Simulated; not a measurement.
# In4Sr2As4, a composed functional: a self-consistent calculation at fixed positions

Program: an electronic-structure code (development build), plane waves with its own PAW datasets. The cell is strained, with displaced atoms. It was generated, and needn't be a real material.

## Input

Lengths are in Å, energies in eV and positions fractional. Keys for the starting density, mixing and convergence are left out.

```yaml
crystal:
  lattice:
    - [2.132158, 3.564101, -0.055248]
    - [-2.009302, 3.49317, 0.010968]
    - [-0.284017, -0.109655, 18.034953]
  atoms:
    - { symbol: In, position: [0.314987, 0.327909, 0.162498] }
    - { symbol: In, position: [0.655325, 0.627146, 0.675105] }
    - { symbol: In, position: [0.378226, 0.252, 0.326441] }
    - { symbol: In, position: [0.704753, 0.625127, 0.814163] }
    - { symbol: Sr, position: [0.999526, 0.944869, 0.002033] }
    - { symbol: Sr, position: [0.995962, 0.997582, 0.50236] }
    - { symbol: As, position: [0.293997, 0.394737, 0.606389] }
    - { symbol: As, position: [0.673504, 0.683016, 0.108056] }
    - { symbol: As, position: [0.32163, 0.316529, 0.894726] }
    - { symbol: As, position: [0.595639, 0.710325, 0.391426] }
kpoints:
  mp_grid: { grid: [5, 5, 1], shift: [0.0, 0.5, 0.5] }
magnetization:
  spin_polarized: false
scf:
  occupations: { method: fermi_dirac }
  lower_state_search: "off"
hamiltonian:
  pseudopotentials: { kind: paw }
  xc: { exchange: pbe, correlation: none }
basis:
  ecutwfc: 420
```

## Result

- Free energy: -48340.7312 eV per cell, -4834.0731 eV per atom (its zero depends on the PAW datasets)
- Energy extrapolated to zero smearing: -48340.7300 eV per cell
- Valence electrons: 132
- k-points at the start of the run: 13
- Spin: not polarised

Electrons near each atom are the smooth valence density's integral over a sphere (radii in Å: In 1.40, Sr 1.40, As 1.40). The spheres may overlap, only waves up to 11 Å⁻¹ are summed, and the values aren't ionic charges.

| Atom | Electrons |
|---|---|
| In 1 | 11.62 |
| In 2 | 11.65 |
| In 3 | 11.67 |
| In 4 | 11.53 |
| Sr 5 | 8.14 |
| Sr 6 | 8.14 |
| As 7 | 14.32 |
| As 8 | 14.38 |
| As 9 | 14.17 |
| As 10 | 14.43 |

Long-wave Fourier components of the smooth valence density, as the integral over the cell of the density times exp(-iG·r), in electrons:

| h k l | d, Å | Re | Im |
|---|---|---|---|
| 0 0 1 | 18.027 | 0.09 | 0.57 |
| 0 0 2 | 9.014 | 2.73 | -2.35 |
| 0 0 3 | 6.009 | 0.89 | -4.41 |
| 0 0 4 | 4.507 | -43.8 | -2.28 |
| 1 0 0 | 3.624 | -28.6 | -3.00 |
| 0 0 5 | 3.605 | -0.93 | 6.24 |
| 1 0 -1 | 3.576 | 6.87 | -4.24 |
| 1 0 1 | 3.530 | 1.15 | 7.94 |
| 1 1 0 | 3.527 | -28.7 | -1.22 |
| 0 1 0 | 3.517 | -26.3 | 2.10 |
| 1 1 -1 | 3.469 | -7.80 | -1.12 |
| 0 1 1 | 3.466 | -1.34 | -12.6 |
| 1 1 1 | 3.454 | -4.18 | 7.08 |
| 0 1 -1 | 3.438 | 1.09 | 8.99 |

This state isn't known to be the ground state.
